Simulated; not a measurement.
# CaYb2RuO5, PBE: a self-consistent calculation at fixed positions

Program: an electronic-structure code (development build), plane waves with its own PAW datasets. The cell is a known structure type with other elements put in, then strained and with its atoms displaced. It was generated, and needn't be a real material.

## Input

Lengths are in Å, energies in eV and positions fractional. Keys for the starting density, mixing and convergence are left out.

```yaml
crystal:
  lattice:
    - [-0.031005, 5.52366, -0.00556]
    - [3.636258, -0.020346, 0.008419]
    - [1.790217, 2.757035, -5.349142]
  atoms:
    - { symbol: Ca, position: [0.514384, 0.501276, 0.990054] }
    - { symbol: Yb, position: [0.200389, 0.707792, 0.59927] }
    - { symbol: Yb, position: [0.796151, 0.299734, 0.408277] }
    - { symbol: Ru, position: [0.997179, 0.988715, 0.003366] }
    - { symbol: O, position: [0.388601, 0.155272, 0.69335] }
    - { symbol: O, position: [0.909395, 0.159423, 0.686041] }
    - { symbol: O, position: [0.602604, 0.849307, 0.306119] }
    - { symbol: O, position: [0.090257, 0.846342, 0.307445] }
    - { symbol: O, position: [0.997464, 0.51957, 0.993038] }
kpoints:
  mp_grid: { grid: [4, 5, 4], shift: [0.5, 0.5, 0.0] }
magnetization:
  spin_polarized: false
scf:
  occupations: { method: fermi_dirac }
  lower_state_search: "off"
hamiltonian:
  pseudopotentials: { kind: paw }
  xc: pbe
basis:
  ecutwfc: 420
```

## Result

- Free energy: -38129.0650 eV per cell, -4236.5628 eV per atom (its zero depends on the PAW datasets)
- Energy extrapolated to zero smearing: -38128.8700 eV per cell
- Valence electrons: 104
- k-points at the start of the run: 40
- Spin: not polarised

Electrons near each atom are the smooth valence density's integral over a sphere (radii in Å: Ca 1.40, Yb 1.40, Ru 1.40, O 0.95). The spheres may overlap, only waves up to 11 Å⁻¹ are summed, and the values aren't ionic charges.

| Atom | Electrons |
|---|---|
| Ca 1 | 8.34 |
| Yb 2 | 22.65 |
| Yb 3 | 22.62 |
| Ru 4 | 16.31 |
| O 5 | 5.74 |
| O 6 | 5.74 |
| O 7 | 5.73 |
| O 8 | 5.72 |
| O 9 | 6.06 |

Long-wave Fourier components of the smooth valence density, as its integral over the cell times exp(-iG·r), in electrons:

| h k l | d, Å | Re | Im |
|---|---|---|---|
| 0 0 1 | 5.351 | -15.6 | 1.17 |
| 1 0 1 | 4.912 | 23.2 | 0.43 |
| 1 0 0 | 4.904 | 23.5 | 0.92 |
| 0 1 0 | 3.448 | 0.66 | 1.44 |
| 0 1 1 | 3.438 | 0.02 | 1.01 |
| 1 -1 0 | 3.053 | -21.7 | -2.73 |
| 1 1 1 | 3.022 | -21.5 | 1.93 |
| 1 0 2 | 2.999 | -17.8 | 0.95 |
| 1 0 -1 | 2.994 | -18.4 | 0.10 |
| 2 0 1 | 2.762 | 32.4 | -0.91 |
| 0 0 2 | 2.675 | 16.4 | -0.15 |
| 1 -1 1 | 2.657 | 34.7 | -1.19 |
| 1 -1 -1 | 2.646 | 33.9 | -0.27 |
| 1 1 0 | 2.634 | 34.1 | 0.14 |

This state isn't known to be the ground state.
